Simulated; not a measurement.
# BiAgCs2Br6, r2SCAN: a self-consistent calculation at fixed positions

Program: an electronic-structure code (development build), plane waves with its own PAW datasets. The cell is a known structure type with other elements put in, at an estimated volume, with no exact symmetry. It was generated, and needn't be a real material.

## Input

Lengths are in Å, energies in eV and positions fractional. Keys for the starting density, mixing and convergence are left out.

```yaml
crystal:
  lattice:
    - [-0.02896595, 5.72911004, 5.74466072]
    - [5.71915363, -0.01503814, 5.73073291]
    - [5.70749011, 5.70351871, -0.00337564]
  atoms:
    - { symbol: Bi, position: [0.967038, 0.00425, 0.026216] }
    - { symbol: Ag, position: [0.508887, 0.494643, 0.488041] }
    - { symbol: Cs, position: [0.256517, 0.253652, 0.225915] }
    - { symbol: Cs, position: [0.747083, 0.747454, 0.727834] }
    - { symbol: Br, position: [0.245724, 0.763886, 0.244463] }
    - { symbol: Br, position: [0.269343, 0.742522, 0.7619] }
    - { symbol: Br, position: [0.717747, 0.239006, 0.765331] }
    - { symbol: Br, position: [0.74696, 0.254823, 0.229389] }
    - { symbol: Br, position: [0.249512, 0.24462, 0.739309] }
    - { symbol: Br, position: [0.759732, 0.73809, 0.243834] }
kpoints:
  mp_grid: { grid: [3, 3, 3], shift: [0.0, 0.0, 0.0] }
magnetization:
  spin_polarized: false
scf:
  occupations: { method: fermi_dirac }
  lower_state_search: "off"
hamiltonian:
  pseudopotentials: { kind: paw }
  xc: r2scan
basis:
  ecutwfc: 500
```

## Result

- Free energy: -48156.6877 eV per cell, -4815.6688 eV per atom (its zero depends on the PAW datasets)
- Energy extrapolated to zero smearing: -48156.6877 eV per cell
- Valence electrons: 94
- k-points at the start of the run: 14
- Spin: not polarised

Electrons near each atom are the smooth valence density's integral over a sphere (radii in Å: Bi 1.40, Ag 1.40, Cs 1.40, Br 1.40). The spheres may overlap, only waves up to 11 Å⁻¹ are summed, and the values aren't ionic charges.

| Atom | Electrons |
|---|---|
| Bi 1 | 12.60 |
| Ag 2 | 17.83 |
| Cs 3 | 6.66 |
| Cs 4 | 6.66 |
| Br 5 | 6.08 |
| Br 6 | 6.07 |
| Br 7 | 6.09 |
| Br 8 | 6.15 |
| Br 9 | 6.07 |
| Br 10 | 6.11 |

Long-wave Fourier components of the smooth valence density, as its integral over the cell times exp(-iG·r), in electrons:

| h k l | d, Å | Re | Im |
|---|---|---|---|
| 1 0 0 | 6.643 | -6.75 | 3.26 |
| 0 1 0 | 6.622 | -4.64 | -0.90 |
| 0 0 1 | 6.604 | -2.83 | -3.13 |
| 1 1 1 | 6.598 | -3.29 | -0.67 |
| 1 1 0 | 5.739 | 26.8 | 2.37 |
| 0 1 1 | 5.728 | 27.0 | -1.90 |
| 1 0 1 | 5.724 | 27.1 | -1.81 |
| 1 -1 0 | 4.063 | 25.3 | -0.37 |
| 1 0 -1 | 4.060 | 24.5 | 2.88 |
| 2 1 1 | 4.056 | 25.3 | 0.64 |
| 0 1 -1 | 4.049 | 25.3 | -1.00 |
| 1 2 1 | 4.048 | 25.3 | 1.84 |
| 1 1 2 | 4.034 | 25.1 | 3.64 |
| 2 1 0 | 3.466 | -7.78 | 4.13 |

This state isn't known to be the ground state.
